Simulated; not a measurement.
# LaO6N3, Hartree-Fock: a self-consistent calculation at fixed positions

Program: an electronic-structure code (development build), plane waves with its own PAW datasets. The cell is strained, with displaced atoms. It was generated, and needn't be a real material.

## Input

Lengths are in Å, energies in eV and positions fractional. Keys for the starting density, mixing and convergence are left out.

```yaml
crystal:
  lattice:
    - [5.380541, 3.087287, 1.35165]
    - [-5.415964, 3.132108, 1.388788]
    - [0.021105, -6.228637, 1.390981]
  atoms:
    - { symbol: La, position: [0.286681, 0.285966, 0.288949] }
    - { symbol: O, position: [0.55686, 0.154649, 0.148639] }
    - { symbol: O, position: [0.155092, 0.553664, 0.160628] }
    - { symbol: O, position: [0.148953, 0.142818, 0.565904] }
    - { symbol: O, position: [0.603675, 0.860842, 0.849993] }
    - { symbol: O, position: [0.865051, 0.610972, 0.866598] }
    - { symbol: O, position: [0.84864, 0.855749, 0.593973] }
    - { symbol: "N", position: [0.441234, 0.88786, 0.881975] }
    - { symbol: "N", position: [0.882599, 0.424062, 0.880053] }
    - { symbol: "N", position: [0.879037, 0.879575, 0.422853] }
kpoints:
  mp_grid: { grid: [3, 3, 3], shift: [0, 0, 0] }
magnetization:
  spin_polarized: false
scf:
  occupations: { method: fermi_dirac }
hamiltonian:
  pseudopotentials: { kind: paw }
  xc: hf
basis:
  ecutwfc: 420
```

## Result

The hybrid ran on the mesh above. Its free energy and density were then corrected to a 5×5×5 mesh, by adding the change that a PBE run showed between the two meshes.

- Free energy: -10660.1755 eV per cell, -1066.0175 eV per atom (its zero depends on the PAW datasets)
- Valence electrons: 62
- k-points at the start of the run: 14
- Spin: not polarised

Electrons near each atom are the smooth valence density's integral over a sphere (radii in Å: La 1.40, O 0.95, N 1.02). The spheres may overlap, only waves up to 11 Å⁻¹ are summed, and the values aren't ionic charges.

| Atom | Electrons |
|---|---|
| La 1 | 7.86 |
| O 2 | 5.97 |
| O 3 | 5.94 |
| O 4 | 6.16 |
| O 5 | 6.21 |
| O 6 | 6.03 |
| O 7 | 6.14 |
| N 8 | 5.95 |
| N 9 | 5.56 |
| N 10 | 6.14 |

Long-wave Fourier components of the smooth valence density, as its integral over the cell times exp(-iG·r), in electrons:

| h k l | d, Å | Re | Im |
|---|---|---|---|
| 0 1 -1 | 5.412 | 4.67 | -1.50 |
| 1 -1 0 | 5.398 | 5.20 | 0.37 |
| 1 0 -1 | 5.374 | 5.10 | 0.31 |
| 0 1 0 | 3.786 | 4.49 | 2.57 |
| 0 0 1 | 3.784 | 3.79 | 2.29 |
| 1 0 0 | 3.765 | 3.85 | 2.81 |
| 1 -2 1 | 3.127 | -11.5 | 3.15 |
| 1 1 -2 | 3.113 | -8.41 | 4.01 |
| 2 -1 -1 | 3.104 | -10.0 | -3.22 |
| 1 -1 -1 | 3.103 | -19.4 | -0.75 |
| 1 -1 1 | 3.094 | -20.1 | 0.06 |
| 1 1 -1 | 3.087 | -20.2 | 1.11 |
| 0 2 -2 | 2.706 | 14.2 | -0.04 |
| 2 -2 0 | 2.699 | 13.3 | -0.51 |

This state isn't known to be the ground state.
